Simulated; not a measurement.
# In3Ta3Er3, PBE: a self-consistent calculation at fixed positions

Program: an electronic-structure code (development build), plane waves with its own PAW datasets. The cell is a known structure type with other elements put in, then strained and with its atoms displaced. It was generated, and needn't be a real material.

## Input

Lengths are in Å, energies in eV and positions fractional. Keys for the starting density, mixing and convergence are left out.

```yaml
crystal:
  lattice:
    - [7.587162, -0.183362, 0.253177]
    - [-3.952377, 6.799478, -0.009761]
    - [0.126918, 0.067626, 3.745761]
  atoms:
    - { symbol: In, position: [0.265737, 0.026144, 0.997846] }
    - { symbol: In, position: [0.754437, 0.775775, 0.018811] }
    - { symbol: In, position: [0.001242, 0.225756, 0.018685] }
    - { symbol: Ta, position: [0.02499, 0.995047, 0.488246] }
    - { symbol: Er, position: [0.580235, 0.987083, 0.505583], spin: 3.0 }
    - { symbol: Er, position: [0.41294, 0.407209, 0.496182], spin: 3.0 }
    - { symbol: Er, position: [0.96732, 0.566199, 0.46305], spin: 3.0 }
    - { symbol: Ta, position: [0.353754, 0.67576, 0.025694] }
    - { symbol: Ta, position: [0.676889, 0.326279, 0.003554] }
kpoints:
  mp_grid: { grid: [3, 3, 5], shift: [0.5, 0.5, 0.0] }
magnetization:
  spin_polarized: true
scf:
  occupations: { method: gaussian, width: 0.0974 }
hamiltonian:
  pseudopotentials: { kind: paw }
  xc: pbe
basis:
  ecutwfc: 420
```

## Result

- Free energy: -82844.6977 eV per cell, -9204.9664 eV per atom (its zero depends on the PAW datasets)
- Energy extrapolated to zero smearing: -82844.6594 eV per cell
- Valence electrons: 144
- k-points at the start of the run: 23
- Spin: collinear
- Total spin moment of the cell: about 6.5 μB

Electrons near each atom are the smooth valence density's integral over a sphere (radii in Å: In 1.40, Ta 1.40, Er 1.40). The spheres may overlap, only waves up to 11 Å⁻¹ are summed, and the values aren't ionic charges. The spin moments are the program's own, from other spheres that don't overlap.

| Atom | Electrons | Spin moment, μB |
|---|---|---|
| In 1 | 11.99 | 0.00 |
| In 2 | 11.88 | 0.00 |
| In 3 | 11.80 | 0.00 |
| Ta 4 | 11.64 | -0.09 |
| Er 5 | 20.20 | 2.58 |
| Er 6 | 20.13 | 2.58 |
| Er 7 | 20.17 | 2.52 |
| Ta 8 | 11.21 | -0.26 |
| Ta 9 | 11.31 | -0.30 |

Long-wave Fourier components of the smooth valence density, as its integral over the cell times exp(-iG·r), in electrons:

| h k l | d, Å | Re | Im |
|---|---|---|---|
| 1 -1 0 | 6.734 | 0.57 | -0.94 |
| 0 1 0 | 6.698 | 0.94 | -2.80 |
| 1 0 0 | 6.453 | -4.97 | 2.68 |
| 1 -2 0 | 3.932 | 3.03 | 16.3 |
| 2 -1 0 | 3.784 | -2.27 | -22.6 |
| 1 1 0 | 3.765 | -9.44 | 6.36 |
| 0 0 1 | 3.737 | -14.1 | -7.72 |
| 2 -2 0 | 3.367 | 18.5 | 1.54 |
| 0 2 0 | 3.349 | 22.6 | 3.36 |
| 1 0 1 | 3.347 | 5.10 | -4.98 |
| 1 -1 1 | 3.328 | 4.51 | 4.70 |
| 0 1 1 | 3.318 | 10.1 | 3.51 |
| 2 0 0 | 3.227 | 21.7 | 7.57 |
| 0 1 -1 | 3.212 | 5.86 | -4.27 |

This state isn't known to be the ground state. An open f shell has many self-consistent states, and a run often ends in a higher one.
